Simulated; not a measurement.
# Tl2Ca2, r2SCAN: a self-consistent calculation at fixed positions

Program: an electronic-structure code (development build), plane waves with its own PAW datasets. The cell is a known structure type with other elements put in, then strained and with its atoms displaced. It was generated, and needn't be a real material.

## Input

Lengths are in Å, energies in eV and positions fractional. Keys for the starting density, mixing and convergence are left out.

```yaml
crystal:
  lattice:
    - [-0.016149, 3.856508, 3.850482]
    - [3.861123, 0.01471, 3.819623]
    - [3.882096, 3.846622, -0.006263]
  atoms:
    - { symbol: Tl, position: [0.495161, 0.510683, 0.478996] }
    - { symbol: Tl, position: [0.724313, 0.777644, 0.742327] }
    - { symbol: Ca, position: [0.013437, 0.000723, 0.017256] }
    - { symbol: Ca, position: [0.253221, 0.275611, 0.226786] }
kpoints:
  mp_grid: { grid: [4, 4, 4], shift: [0.0, 0.5, 0.0] }
magnetization:
  spin_polarized: false
scf:
  occupations: { method: gaussian, width: 0.0299 }
  lower_state_search: "off"
hamiltonian:
  pseudopotentials: { kind: paw }
  xc: r2scan
basis:
  ecutwfc: 500
```

## Result

- Free energy: -26561.0365 eV per cell, -6640.2591 eV per atom (its zero depends on the PAW datasets)
- Energy extrapolated to zero smearing: -26561.0349 eV per cell
- Valence electrons: 46
- k-points at the start of the run: 32
- Spin: not polarised

Electrons near each atom are the smooth valence density's integral over a sphere (radii in Å: Tl 1.40, Ca 1.40). The spheres may overlap, only waves up to 11 Å⁻¹ are summed, and the values aren't ionic charges.

| Atom | Electrons |
|---|---|
| Tl 1 | 11.35 |
| Tl 2 | 11.35 |
| Ca 3 | 8.43 |
| Ca 4 | 8.42 |

Long-wave Fourier components of the smooth valence density, as the integral over the cell of the density times exp(-iG·r), in electrons:

| h k l | d, Å | Re | Im |
|---|---|---|---|
| 1 0 0 | 4.472 | -4.11 | 1.35 |
| 0 0 1 | 4.457 | -1.76 | 0.40 |
| 1 1 1 | 4.447 | -1.89 | -4.74 |
| 0 1 0 | 4.424 | -1.88 | 2.97 |
| 0 1 1 | 3.880 | 0.01 | 1.01 |
| 1 0 1 | 3.844 | 0.00 | -2.52 |
| 1 1 0 | 3.838 | 0.08 | 0.40 |
| 1 0 -1 | 2.742 | 22.5 | -0.66 |
| 1 1 2 | 2.732 | 22.1 | 0.93 |
| 1 -1 0 | 2.729 | 22.1 | 2.93 |
| 2 1 1 | 2.725 | 22.1 | 0.27 |
| 1 2 1 | 2.715 | 22.1 | -2.68 |
| 0 1 -1 | 2.707 | 21.9 | -3.56 |
| 1 -1 -1 | 2.342 | 0.90 | 0.00 |

This state isn't known to be the ground state.
